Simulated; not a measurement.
# YbMn2Sb2, a composed functional: a self-consistent calculation at fixed positions

Program: an electronic-structure code (development build), plane waves with its own PAW datasets. The cell is strained, with displaced atoms. It was generated, and needn't be a real material.

## Input

Lengths are in Å, energies in eV and positions fractional. Keys for the starting density, mixing and convergence are left out.

```yaml
crystal:
  lattice:
    - [4.341379, 0.011276, -0.002687]
    - [-2.160924, 3.830686, 0.022449]
    - [-0.004421, 0.04009, 7.189342]
  atoms:
    - { symbol: Yb, position: [0.992698, 0.953644, 0.004094] }
    - { symbol: Mn, position: [0.345355, 0.657133, 0.630766] }
    - { symbol: Mn, position: [0.656177, 0.311572, 0.381078] }
    - { symbol: Sb, position: [0.314897, 0.672948, 0.250749] }
    - { symbol: Sb, position: [0.68006, 0.336845, 0.73904] }
kpoints:
  mp_grid: { grid: [5, 5, 3], shift: [0.0, 0.5, 0.0] }
magnetization:
  spin_polarized: false
scf:
  occupations: { method: fermi_dirac }
  lower_state_search: standard
hamiltonian:
  pseudopotentials: { kind: paw }
  xc: { exchange: r2scan, correlation: pbe }
basis:
  ecutwfc: 500
```

## Result

- Free energy: -34606.0291 eV per cell, -6921.2058 eV per atom (its zero depends on the PAW datasets)
- Energy extrapolated to zero smearing: -34605.8727 eV per cell
- Valence electrons: 84
- k-points at the start of the run: 38
- Spin: not polarised

Electrons near each atom are the smooth valence density's integral over a sphere (radii in Å: Yb 1.40, Mn 1.40, Sb 1.40). The spheres may overlap, only waves up to 11 Å⁻¹ are summed, and the values aren't ionic charges.

| Atom | Electrons |
|---|---|
| Yb 1 | 21.99 |
| Mn 2 | 14.28 |
| Mn 3 | 14.28 |
| Sb 4 | 13.31 |
| Sb 5 | 13.34 |

Long-wave Fourier components of the smooth valence density, as its integral over the cell times exp(-iG·r), in electrons:

| h k l | d, Å | Re | Im |
|---|---|---|---|
| 0 0 1 | 7.189 | 1.31 | 0.14 |
| 0 1 0 | 3.836 | -3.66 | 4.62 |
| 1 0 0 | 3.787 | -3.39 | 0.76 |
| 1 -1 0 | 3.770 | -5.55 | -3.95 |
| 0 0 2 | 3.595 | -2.30 | -2.24 |
| 0 1 1 | 3.400 | 27.7 | 4.24 |
| 0 1 -1 | 3.369 | 21.0 | 9.39 |
| 1 0 1 | 3.356 | 21.8 | -1.41 |
| 1 -1 -1 | 3.348 | 22.9 | -5.40 |
| 1 0 -1 | 3.344 | 31.1 | 0.82 |
| 1 -1 1 | 3.330 | 26.2 | -2.49 |
| 0 1 2 | 2.638 | 38.3 | 4.21 |
| 1 0 2 | 2.613 | 6.92 | 1.75 |
| 1 -1 -2 | 2.610 | 8.34 | -2.64 |

This state isn't known to be the ground state.
